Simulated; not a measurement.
# F6PtZn, PBE: a self-consistent calculation at fixed positions

Program: an electronic-structure code (development build), plane waves with its own PAW datasets. The cell is a known structure type with other elements put in, then strained and with its atoms displaced. It was generated, and needn't be a real material.

## Input

Lengths are in Å, energies in eV and positions fractional. Keys for the starting density, mixing and convergence are left out.

```yaml
crystal:
  lattice:
    - [2.541413, 4.38652, -0.022637]
    - [-2.422941, 4.31812, 0.026836]
    - [-0.085099, -2.899312, 4.549732]
  atoms:
    - { symbol: F, position: [0.243363, 0.61878, 0.773218] }
    - { symbol: F, position: [0.89838, 0.238425, 0.775902] }
    - { symbol: F, position: [0.63176, 0.90486, 0.773886] }
    - { symbol: F, position: [0.76928, 0.372942, 0.229523] }
    - { symbol: F, position: [0.088559, 0.746938, 0.215105] }
    - { symbol: F, position: [0.369918, 0.093648, 0.223826] }
    - { symbol: Pt, position: [0.99542, 0.005209, 0.000389] }
    - { symbol: Zn, position: [0.488429, 0.513497, 0.493352] }
kpoints:
  mp_grid: { grid: [4, 5, 4], shift: [0.0, 0.0, 0.5] }
magnetization:
  spin_polarized: false
scf:
  occupations: { method: fermi_dirac }
  lower_state_search: "off"
hamiltonian:
  pseudopotentials: { kind: paw }
  xc: pbe
basis:
  ecutwfc: 420
```

## Result

- Free energy: -20687.8647 eV per cell, -2585.9831 eV per atom (its zero depends on the PAW datasets)
- Energy extrapolated to zero smearing: -20687.8647 eV per cell
- Valence electrons: 72
- k-points at the start of the run: 40
- Spin: not polarised

Electrons near each atom are the smooth valence density's integral over a sphere (radii in Å: F 0.96, Pt 1.40, Zn 1.40). The spheres may overlap, only waves up to 11 Å⁻¹ are summed, and the values aren't ionic charges.

| Atom | Electrons |
|---|---|
| F 1 | 6.75 |
| F 2 | 6.85 |
| F 3 | 6.81 |
| F 4 | 6.80 |
| F 5 | 6.81 |
| F 6 | 6.78 |
| Pt 7 | 18.69 |
| Zn 8 | 11.20 |

Long-wave Fourier components of the smooth valence density, as the integral over the cell of the density times exp(-iG·r), in electrons:

| h k l | d, Å | Re | Im |
|---|---|---|---|
| 0 0 1 | 4.550 | 10.1 | -0.37 |
| 1 1 -1 | 4.144 | 6.65 | -0.08 |
| 1 0 0 | 4.135 | 6.49 | 0.09 |
| 0 1 0 | 4.088 | 5.36 | 0.22 |
| 1 0 -1 | 3.704 | 25.6 | 1.05 |
| 1 1 0 | 3.671 | 24.2 | 0.36 |
| 0 1 -1 | 3.586 | 24.5 | -1.47 |
| 0 1 1 | 2.687 | 15.0 | -0.12 |
| 1 1 -2 | 2.683 | 14.7 | -1.17 |
| 1 0 1 | 2.666 | 14.9 | 0.36 |
| 2 1 -1 | 2.535 | 2.97 | 0.54 |
| 1 -1 0 | 2.481 | 2.22 | 2.25 |
| 1 2 -1 | 2.475 | 1.92 | -2.13 |
| 1 0 -2 | 2.332 | 0.50 | 0.33 |

This state isn't known to be the ground state.
